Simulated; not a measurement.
# Pt2Sb4, r2SCAN: a self-consistent calculation at fixed positions

Program: an electronic-structure code (development build), plane waves with its own PAW datasets. The cell is a known structure type with other elements put in, at an estimated volume. It was generated, and needn't be a real material.

## Input

Lengths are in Å, energies in eV and positions fractional. Keys for the starting density, mixing and convergence are left out.

```yaml
crystal:
  lattice:
    - [0.0, 0.0, 5.465942]
    - [3.539691, -3.539691, 2.732971]
    - [3.539691, 3.539691, -2.732971]
  atoms:
    - { symbol: Pt, position: [0.25, 0.0, 0.0] }
    - { symbol: Pt, position: [0.75, 0.0, 0.0] }
    - { symbol: Sb, position: [0.667, 0.5, 0.834] }
    - { symbol: Sb, position: [0.167, 0.166, 0.5] }
    - { symbol: Sb, position: [0.333, 0.5, 0.166] }
    - { symbol: Sb, position: [0.833, 0.834, 0.5] }
kpoints:
  mp_grid: { grid: [4, 4, 4], shift: [0.0, 0.0, 0.0] }
magnetization:
  spin_polarized: false
scf:
  occupations: { method: fermi_dirac }
  lower_state_search: "off"
hamiltonian:
  pseudopotentials: { kind: paw }
  xc: r2scan
basis:
  ecutwfc: 500
```

## Result

- Free energy: -51069.8796 eV per cell, -8511.6466 eV per atom (its zero depends on the PAW datasets)
- Energy extrapolated to zero smearing: -51069.8269 eV per cell
- Valence electrons: 96
- k-points at the start of the run: 13
- Spin: not polarised

Electrons near each atom are the smooth valence density's integral over a sphere (radii in Å: Pt 1.40, Sb 1.40). The spheres may overlap, only waves up to 11 Å⁻¹ are summed, and the values aren't ionic charges.

| Atom | Electrons |
|---|---|
| Pt 1 | 17.01 |
| Pt 2 | 17.01 |
| Sb 3 | 12.97 |
| Sb 4 | 12.97 |
| Sb 5 | 12.97 |
| Sb 6 | 12.97 |

Long-wave Fourier components of the smooth valence density, as its integral over the cell times exp(-iG·r), in electrons:

| h k l | d, Å | Re | Im |
|---|---|---|---|
| 0 0 1 | 5.006 | 17.9 | 0.00 |
| 0 1 0 | 5.006 | 17.9 | 0.00 |
| 0 1 1 | 3.540 | 4.85 | 0.00 |
| 0 1 -1 | 3.540 | 4.85 | 0.00 |
| 1 2 0 | 2.740 | -24.5 | 0.00 |
| 1 -1 -1 | 2.740 | -24.5 | 0.00 |
| 1 0 1 | 2.740 | -24.5 | 0.00 |
| 1 0 -2 | 2.740 | 24.5 | 0.00 |
| 1 1 1 | 2.740 | 24.5 | 0.00 |
| 1 1 -2 | 2.740 | -24.5 | 0.00 |
| 1 2 -1 | 2.740 | 24.5 | 0.00 |
| 1 -1 0 | 2.740 | 24.5 | 0.00 |
| 2 1 -1 | 2.733 | 12.7 | 0.00 |
| 0 0 2 | 2.503 | 25.4 | 0.00 |

This state isn't known to be the ground state.
